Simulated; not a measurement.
# SnCl6, a composed functional: a self-consistent calculation at fixed positions

Program: an electronic-structure code (development build), plane waves with its own PAW datasets. The system is an isolated atom, molecule or cluster in a periodic box.

## Input

Lengths are in Å, energies in eV and positions fractional. Keys for the starting density, mixing and convergence are left out.

```yaml
crystal:
  lattice:
    - [16.15162, 0.0, 0.0]
    - [0.0, 16.15162, 0.0]
    - [0.0, 0.0, 16.15162]
  atoms:
    - { symbol: Sn, position: [0.5, 0.5, 0.5] }
    - { symbol: Cl, position: [0.638340166, 0.5, 0.5] }
    - { symbol: Cl, position: [0.5, 0.638340166, 0.5] }
    - { symbol: Cl, position: [0.361659834, 0.5, 0.5] }
    - { symbol: Cl, position: [0.5, 0.361659834, 0.5] }
    - { symbol: Cl, position: [0.5, 0.5, 0.638340166] }
    - { symbol: Cl, position: [0.5, 0.5, 0.361659834] }
kpoints:
  mp_grid: { grid: [1, 1, 1], shift: [0.0, 0.0, 0.0] }
magnetization:
  spin_polarized: false
scf:
  occupations: { method: fermi_dirac }
  lower_state_search: "off"
hamiltonian:
  pseudopotentials: { kind: paw }
  xc: { exchange: rpbe, correlation: none }
basis:
  ecutwfc: 420
```

## Result

- Free energy: -12350.4450 eV per cell, -1764.3493 eV per atom (its zero depends on the PAW datasets)
- Energy extrapolated to zero smearing: -12350.2519 eV per cell
- Valence electrons: 56
- k-points at the start of the run: 1
- Spin: not polarised

Electrons near each atom are the smooth valence density's integral over a sphere (radii in Å: Sn 1.40, Cl 1.28). The spheres may overlap, only waves up to 11 Å⁻¹ are summed, and the values aren't ionic charges.

| Atom | Electrons |
|---|---|
| Sn 1 | 13.12 |
| Cl 2 | 6.20 |
| Cl 3 | 6.20 |
| Cl 4 | 6.20 |
| Cl 5 | 6.20 |
| Cl 6 | 6.20 |
| Cl 7 | 6.20 |

Long-wave Fourier components of the smooth valence density, as its integral over the cell times exp(-iG·r), in electrons:

| h k l | d, Å | Re | Im |
|---|---|---|---|
| 0 0 1 | 16.152 | -49.7 | 0.00 |
| 0 1 0 | 16.152 | -49.7 | 0.00 |
| 1 0 0 | 16.152 | -49.7 | 0.00 |
| 0 1 1 | 11.421 | 43.7 | 0.00 |
| 0 1 -1 | 11.421 | 43.7 | 0.00 |
| 1 0 1 | 11.421 | 43.7 | 0.00 |
| 1 0 -1 | 11.421 | 43.7 | 0.00 |
| 1 1 0 | 11.421 | 43.7 | 0.00 |
| 1 -1 0 | 11.421 | 43.7 | 0.00 |
| 1 1 1 | 9.325 | -38.0 | 0.00 |
| 1 1 -1 | 9.325 | -38.0 | 0.00 |
| 1 -1 1 | 9.325 | -38.0 | 0.00 |
| 1 -1 -1 | 9.325 | -38.0 | 0.00 |
| 0 0 2 | 8.076 | 35.8 | 0.00 |

This state isn't known to be the ground state.
